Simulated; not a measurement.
# In4S3, a composed functional: a self-consistent calculation at fixed positions

Program: an electronic-structure code (development build), plane waves with its own PAW datasets. The cell is a known structure type with other elements put in, at an estimated volume. It was generated, and needn't be a real material.

## Input

Lengths are in Å, energies in eV and positions fractional. Keys for the starting density, mixing and convergence are left out.

```yaml
crystal:
  lattice:
    - [1.985295, 3.438626, 0.0]
    - [-1.985295, 3.438626, 0.0]
    - [0.0, -2.292418, 12.498584]
  atoms:
    - { symbol: In, position: [0.142, 0.142, 0.426] }
    - { symbol: In, position: [0.858, 0.858, 0.574] }
    - { symbol: In, position: [0.287, 0.287, 0.861] }
    - { symbol: In, position: [0.713, 0.713, 0.139] }
    - { symbol: S, position: [0.0, 0.0, 0.0] }
    - { symbol: S, position: [0.426, 0.426, 0.278] }
    - { symbol: S, position: [0.574, 0.574, 0.722] }
kpoints:
  mp_grid: { grid: [5, 5, 2], shift: [0.0, 0.0, 0.5] }
magnetization:
  spin_polarized: false
scf:
  occupations: { method: fermi_dirac, width: 0.0122 }
  lower_state_search: "off"
hamiltonian:
  pseudopotentials: { kind: paw }
  xc: { exchange: r2scan, correlation: pbesol }
total_charge: 2
basis:
  ecutwfc: 500
```

## Result

- Free energy: -25228.0465 eV per cell, -3604.0066 eV per atom (its zero depends on the PAW datasets)
- Energy extrapolated to zero smearing: -25228.0456 eV per cell
- Valence electrons: 68
- k-points at the start of the run: 15
- Spin: not polarised

Electrons near each atom are the smooth valence density's integral over a sphere (radii in Å: In 1.40, S 1.32). The spheres may overlap, only waves up to 11 Å⁻¹ are summed, and the values aren't ionic charges.

| Atom | Electrons |
|---|---|
| In 1 | 11.18 |
| In 2 | 11.18 |
| In 3 | 10.98 |
| In 4 | 10.98 |
| S 5 | 5.12 |
| S 6 | 5.10 |
| S 7 | 5.10 |

Long-wave Fourier components of the smooth valence density, as its integral over the cell times exp(-iG·r), in electrons:

| h k l | d, Å | Re | Im |
|---|---|---|---|
| 0 0 1 | 12.499 | -2.57 | 0.00 |
| 0 0 2 | 6.249 | 5.01 | 0.00 |
| 0 0 3 | 4.166 | -11.7 | 0.00 |
| 0 1 0 | 3.424 | 4.14 | 0.00 |
| 1 1 -1 | 3.424 | 4.14 | 0.00 |
| 1 0 0 | 3.424 | 4.14 | 0.00 |
| 0 1 -1 | 3.382 | -11.4 | 0.00 |
| 1 0 -1 | 3.382 | -11.4 | 0.00 |
| 1 1 0 | 3.382 | -11.4 | 0.00 |
| 0 1 1 | 3.228 | -3.78 | 0.00 |
| 1 0 1 | 3.228 | -3.78 | 0.00 |
| 1 1 -2 | 3.228 | -3.77 | 0.00 |
| 0 1 -2 | 3.126 | -11.4 | 0.00 |
| 1 0 -2 | 3.126 | -11.4 | 0.00 |

This state isn't known to be the ground state.
